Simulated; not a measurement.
# NbCrF6, r2SCAN: a self-consistent calculation at fixed positions

Program: an electronic-structure code (development build), plane waves with its own PAW datasets. The cell is strained, with displaced atoms. It was generated, and needn't be a real material.

## Input

Lengths are in Å, energies in eV and positions fractional. Keys for the starting density, mixing and convergence are left out.

```yaml
crystal:
  lattice:
    - [0.00761, 5.667559, 0.068282]
    - [5.576625, 0.00761, 0.025098]
    - [2.77297, 2.785493, -4.293696]
  atoms:
    - { symbol: Nb, position: [0.993221, 0.98839, 0.004082] }
    - { symbol: Cr, position: [0.483799, 0.503459, 0.015348] }
    - { symbol: F, position: [0.241323, 0.237064, 0.00713] }
    - { symbol: F, position: [0.230312, 0.754464, 0.018161] }
    - { symbol: F, position: [0.776162, 0.774159, 0.980482] }
    - { symbol: F, position: [0.752957, 0.233952, 9.4e-05] }
    - { symbol: F, position: [0.214073, 0.216149, 0.57336] }
    - { symbol: F, position: [0.794869, 0.773462, 0.435323] }
kpoints:
  mp_grid: { grid: [4, 4, 4], shift: [0.5, 0.0, 0.5] }
magnetization:
  spin_polarized: false
scf:
  occupations: { method: gaussian, width: 0.2326 }
  lower_state_search: "off"
hamiltonian:
  pseudopotentials: { kind: paw }
  xc: r2scan
basis:
  ecutwfc: 500
```

## Result

- Free energy: -12807.7076 eV per cell, -1600.9634 eV per atom (its zero depends on the PAW datasets)
- Energy extrapolated to zero smearing: -12807.6078 eV per cell
- Valence electrons: 69
- k-points at the start of the run: 32
- Spin: not polarised

Electrons near each atom are the smooth valence density's integral over a sphere (radii in Å: Nb 1.40, Cr 1.40, F 0.96). The spheres may overlap, only waves up to 11 Å⁻¹ are summed, and the values aren't ionic charges.

| Atom | Electrons |
|---|---|
| Nb 1 | 12.63 |
| Cr 2 | 13.06 |
| F 3 | 6.78 |
| F 4 | 6.83 |
| F 5 | 6.84 |
| F 6 | 6.78 |
| F 7 | 6.79 |
| F 8 | 6.78 |

Long-wave Fourier components of the smooth valence density, as its integral over the cell times exp(-iG·r), in electrons:

| h k l | d, Å | Re | Im |
|---|---|---|---|
| 1 0 0 | 4.798 | 3.43 | -0.93 |
| 0 1 0 | 4.710 | 2.40 | 0.89 |
| 1 0 1 | 4.693 | 0.60 | -0.07 |
| 0 1 1 | 4.673 | 3.06 | 1.69 |
| 0 0 1 | 4.339 | 33.5 | -1.23 |
| 1 1 1 | 3.980 | 31.5 | 1.30 |
| 1 -1 0 | 3.970 | 31.4 | -0.11 |
| 1 1 0 | 2.967 | 6.16 | 3.40 |
| 1 -1 -1 | 2.944 | 6.23 | 0.93 |
| 1 -1 1 | 2.914 | 5.52 | 1.43 |
| 1 1 2 | 2.900 | 5.68 | -0.28 |
| 2 0 1 | 2.833 | 4.66 | 0.71 |
| 0 2 1 | 2.788 | 4.66 | 0.06 |
| 1 0 -1 | 2.602 | -5.97 | -1.35 |

This state isn't known to be the ground state.
